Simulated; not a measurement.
# Pd12Hf4, PBEsol: a self-consistent calculation at fixed positions

Program: an electronic-structure code (development build), plane waves with its own PAW datasets. The cell is disordered. It was generated, and needn't be a real material.

## Input

Lengths are in Å, energies in eV and positions fractional. Keys for the starting density, mixing and convergence are left out.

```yaml
crystal:
  lattice:
    - [6.078734, -0.317114, 1.417617]
    - [-0.182262, 5.629536, -0.036885]
    - [0.525623, 1.256423, 7.913733]
  atoms:
    - { symbol: Pd, position: [0.206365, 0.723942, 0.287753] }
    - { symbol: Pd, position: [0.662178, 0.423631, 0.543483] }
    - { symbol: Pd, position: [0.592634, 0.073599, 0.405846] }
    - { symbol: Pd, position: [0.530011, 0.96447, 0.758732] }
    - { symbol: Pd, position: [0.056784, 0.222711, 0.519202] }
    - { symbol: Pd, position: [0.919345, 0.897134, 0.166938] }
    - { symbol: Pd, position: [0.869537, 0.832762, 0.492461] }
    - { symbol: Pd, position: [0.910037, 0.492046, 0.72589] }
    - { symbol: Pd, position: [0.282533, 0.772956, 0.606227] }
    - { symbol: Pd, position: [0.848936, 0.441458, 0.046448] }
    - { symbol: Pd, position: [0.546658, 0.564576, 0.925166] }
    - { symbol: Pd, position: [0.515509, 0.479242, 0.287472] }
    - { symbol: Hf, position: [0.558151, 0.041986, 0.084988] }
    - { symbol: Hf, position: [0.267179, 0.317757, 0.794707] }
    - { symbol: Hf, position: [0.931855, 0.917992, 0.828271] }
    - { symbol: Hf, position: [0.181656, 0.305924, 0.168429] }
kpoints:
  mp_grid: { grid: [3, 3, 3], shift: [0.0, 0.5, 0.5] }
magnetization:
  spin_polarized: false
scf:
  occupations: { method: fermi_dirac, width: 0.1165 }
  lower_state_search: "off"
hamiltonian:
  pseudopotentials: { kind: paw }
  xc: pbesol
basis:
  ecutwfc: 420
```

## Result

- Free energy: -145271.7877 eV per cell, -9079.4867 eV per atom (its zero depends on the PAW datasets)
- Energy extrapolated to zero smearing: -145271.5321 eV per cell
- Valence electrons: 320
- k-points at the start of the run: 14
- Spin: not polarised

Electrons near each atom are the smooth valence density's integral over a sphere (radii in Å: Pd 1.40, Hf 1.40). The spheres may overlap, only waves up to 11 Å⁻¹ are summed, and the values aren't ionic charges.

| Atom | Electrons |
|---|---|
| Pd 1 | 17.57 |
| Pd 2 | 17.61 |
| Pd 3 | 17.61 |
| Pd 4 | 17.56 |
| Pd 5 | 17.50 |
| Pd 6 | 17.54 |
| Pd 7 | 17.73 |
| Pd 8 | 17.86 |
| Pd 9 | 17.49 |
| Pd 10 | 17.66 |
| Pd 11 | 17.67 |
| Pd 12 | 17.60 |
| Hf 13 | 24.10 |
| Hf 14 | 24.11 |
| Hf 15 | 24.19 |
| Hf 16 | 24.16 |

Long-wave Fourier components of the smooth valence density, as its integral over the cell times exp(-iG·r), in electrons:

| h k l | d, Å | Re | Im |
|---|---|---|---|
| 0 0 1 | 7.586 | 4.04 | 6.87 |
| 1 0 0 | 5.949 | 1.63 | 9.81 |
| 1 0 1 | 5.545 | -11.3 | 13.4 |
| 0 1 0 | 5.522 | 2.27 | -11.1 |
| 0 1 1 | 4.901 | -8.13 | -13.1 |
| 1 -1 0 | 4.342 | 18.9 | 4.45 |
| 0 1 -1 | 4.127 | 4.31 | -8.84 |
| 1 0 -1 | 4.126 | -1.58 | -6.46 |
| 1 1 1 | 3.929 | -8.79 | -8.88 |
| 1 -1 1 | 3.897 | 18.1 | 14.5 |
| 1 1 0 | 3.805 | -16.3 | 24.6 |
| 0 0 2 | 3.793 | -19.9 | -15.4 |
| 1 0 2 | 3.739 | -12.2 | 30.9 |
| 1 -1 -1 | 3.652 | 10.6 | 0.90 |

This state isn't known to be the ground state.
